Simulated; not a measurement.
# Ti2O4, LC-ωPBE: a self-consistent calculation at fixed positions

Program: an electronic-structure code (development build), plane waves with its own PAW datasets. The cell is strained, with displaced atoms. It was generated, and needn't be a real material.

## Input

Lengths are in Å, energies in eV and positions fractional. Keys for the starting density, mixing and convergence are left out.

```yaml
crystal:
  lattice:
    - [-1.7939738, 1.91133458, 4.7216499]
    - [1.88789692, -1.93733091, 4.76931504]
    - [1.7297429, 1.87310001, -4.73198282]
  atoms:
    - { symbol: Ti, position: [0.99493791, 0.99883246, 0.99503409], spin: 1.0 }
    - { symbol: Ti, position: [0.75352803, 0.24811892, 0.50181145], spin: 1.0 }
    - { symbol: O, position: [0.17281076, 0.17644567, 0.99445989], spin: 0.0 }
    - { symbol: O, position: [0.92782243, 0.43289486, 0.50280769], spin: 0.0 }
    - { symbol: O, position: [0.57048545, 0.06866722, 0.49726248], spin: 0.0 }
    - { symbol: O, position: [0.82244363, 0.81918507, 0.99936998], spin: 0.0 }
kpoints:
  mp_grid: { grid: [3, 3, 4], shift: [0, 0, 0] }
magnetization:
  spin_polarized: true
scf:
  occupations: { method: fermi_dirac }
hamiltonian:
  pseudopotentials: { kind: paw }
  xc: lc_wpbe
basis:
  ecutwfc: 420
```

## Result

The hybrid ran on the mesh above. Its free energy and density were then corrected to a 5×5×7 mesh, by adding the change that a PBE run showed between the two meshes.

- Free energy: -7277.3326 eV per cell, -1212.8888 eV per atom (its zero depends on the PAW datasets)
- Valence electrons: 48
- k-points at the start of the run: 19
- Spin: collinear, with every site's spin moment under 0.01 μB

Electrons near each atom are the smooth valence density's integral over a sphere (radii in Å: Ti 1.40, O 0.95). The spheres may overlap, only waves up to 11 Å⁻¹ are summed, and the values aren't ionic charges.

| Atom | Electrons |
|---|---|
| Ti 1 | 13.18 |
| Ti 2 | 13.10 |
| O 3 | 5.96 |
| O 4 | 6.02 |
| O 5 | 5.96 |
| O 6 | 6.02 |

Long-wave Fourier components of the smooth valence density, as its integral over the cell times exp(-iG·r), in electrons:

| h k l | d, Å | Re | Im |
|---|---|---|---|
| 1 1 -1 | 4.745 | 0.10 | -0.02 |
| 0 1 -1 | 3.520 | 11.9 | 12.0 |
| 1 0 0 | 3.508 | 12.5 | 12.5 |
| 0 1 0 | 3.401 | 12.1 | -11.7 |
| 1 0 -1 | 3.356 | 11.9 | -12.0 |
| 1 -1 0 | 2.660 | 0.00 | 0.32 |
| 0 0 1 | 2.570 | 0.00 | 0.41 |
| 1 2 -2 | 2.433 | -1.52 | 1.57 |
| 2 1 -1 | 2.421 | -1.91 | 1.74 |
| 1 2 -1 | 2.405 | -1.82 | -1.74 |
| 2 2 -2 | 2.372 | 8.02 | 0.07 |
| 2 1 -2 | 2.357 | -1.59 | -1.68 |
| 0 2 -1 | 2.339 | 1.85 | 0.12 |
| 2 0 -1 | 2.302 | 2.32 | -0.10 |

This state isn't known to be the ground state. A hybrid can settle in a wrong state on a partly filled d or f shell, so these values are doubtful.
